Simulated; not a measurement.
# Rb2PdCl6, a composed functional: a self-consistent calculation at fixed positions

Program: an electronic-structure code (development build), plane waves with its own PAW datasets. The cell is a known structure type with other elements put in, then strained and with its atoms displaced. It was generated, and needn't be a real material.

## Input

Lengths are in Å, energies in eV and positions fractional. Keys for the starting density, mixing and convergence are left out.

```yaml
crystal:
  lattice:
    - [-0.047911, 5.072304, 4.975032]
    - [4.972342, 0.003734, 4.923387]
    - [5.036998, 5.085315, -0.060922]
  atoms:
    - { symbol: Rb, position: [0.240922, 0.259987, 0.215757] }
    - { symbol: Rb, position: [0.743891, 0.74979, 0.765815] }
    - { symbol: Pd, position: [0.038456, 0.967372, 0.003209] }
    - { symbol: Cl, position: [0.737779, 0.244395, 0.278684] }
    - { symbol: Cl, position: [0.251126, 0.745565, 0.20135] }
    - { symbol: Cl, position: [0.251131, 0.772816, 0.765842] }
    - { symbol: Cl, position: [0.752158, 0.236435, 0.736274] }
    - { symbol: Cl, position: [0.236889, 0.231988, 0.768681] }
    - { symbol: Cl, position: [0.775181, 0.753089, 0.21798] }
kpoints:
  mp_grid: { grid: [2, 2, 2], shift: [0, 0, 0] }
magnetization:
  spin_polarized: false
scf:
  occupations: { method: fermi_dirac, width: 0.0957 }
hamiltonian:
  pseudopotentials: { kind: paw }
  xc:
    exchange: pbe
    correlation: pbe
    exx: { coeff: 0.244, omega: 0.333 }
basis:
  ecutwfc: 420
```

## Result

The hybrid ran on the mesh above. Its free energy and density were then corrected to a 3×3×3 mesh, by adding the change that a PBE run showed between the two meshes.

- Free energy: -20004.3922 eV per cell, -2222.7102 eV per atom (its zero depends on the PAW datasets)
- Valence electrons: 78
- k-points at the start of the run: 8
- Spin: not polarised

Electrons near each atom are the smooth valence density's integral over a sphere (radii in Å: Rb 1.40, Pd 1.40, Cl 1.28). The spheres may overlap, only waves up to 11 Å⁻¹ are summed, and the values aren't ionic charges.

| Atom | Electrons |
|---|---|
| Rb 1 | 7.45 |
| Rb 2 | 7.45 |
| Pd 3 | 17.50 |
| Cl 4 | 6.12 |
| Cl 5 | 6.37 |
| Cl 6 | 6.27 |
| Cl 7 | 6.13 |
| Cl 8 | 6.20 |
| Cl 9 | 6.18 |

Long-wave Fourier components of the smooth valence density, as the integral over the cell of the density times exp(-iG·r), in electrons:

| h k l | d, Å | Re | Im |
|---|---|---|---|
| 0 0 1 | 5.859 | 20.5 | 0.22 |
| 1 0 0 | 5.840 | 16.3 | -3.52 |
| 1 1 1 | 5.764 | 16.0 | -0.89 |
| 0 1 0 | 5.759 | 17.0 | 2.94 |
| 1 0 1 | 5.077 | 12.9 | -8.46 |
| 0 1 1 | 5.028 | 12.5 | 8.29 |
| 1 1 0 | 4.979 | 13.0 | -0.55 |
| 1 1 2 | 3.578 | 14.9 | 0.01 |
| 1 0 -1 | 3.578 | 14.1 | -5.55 |
| 1 -1 0 | 3.567 | 12.9 | -5.74 |
| 0 1 -1 | 3.558 | 13.9 | 3.89 |
| 2 1 1 | 3.551 | 13.6 | -5.71 |
| 1 2 1 | 3.498 | 13.8 | 5.72 |
| 1 0 2 | 3.064 | 8.14 | -4.22 |

This state isn't known to be the ground state.
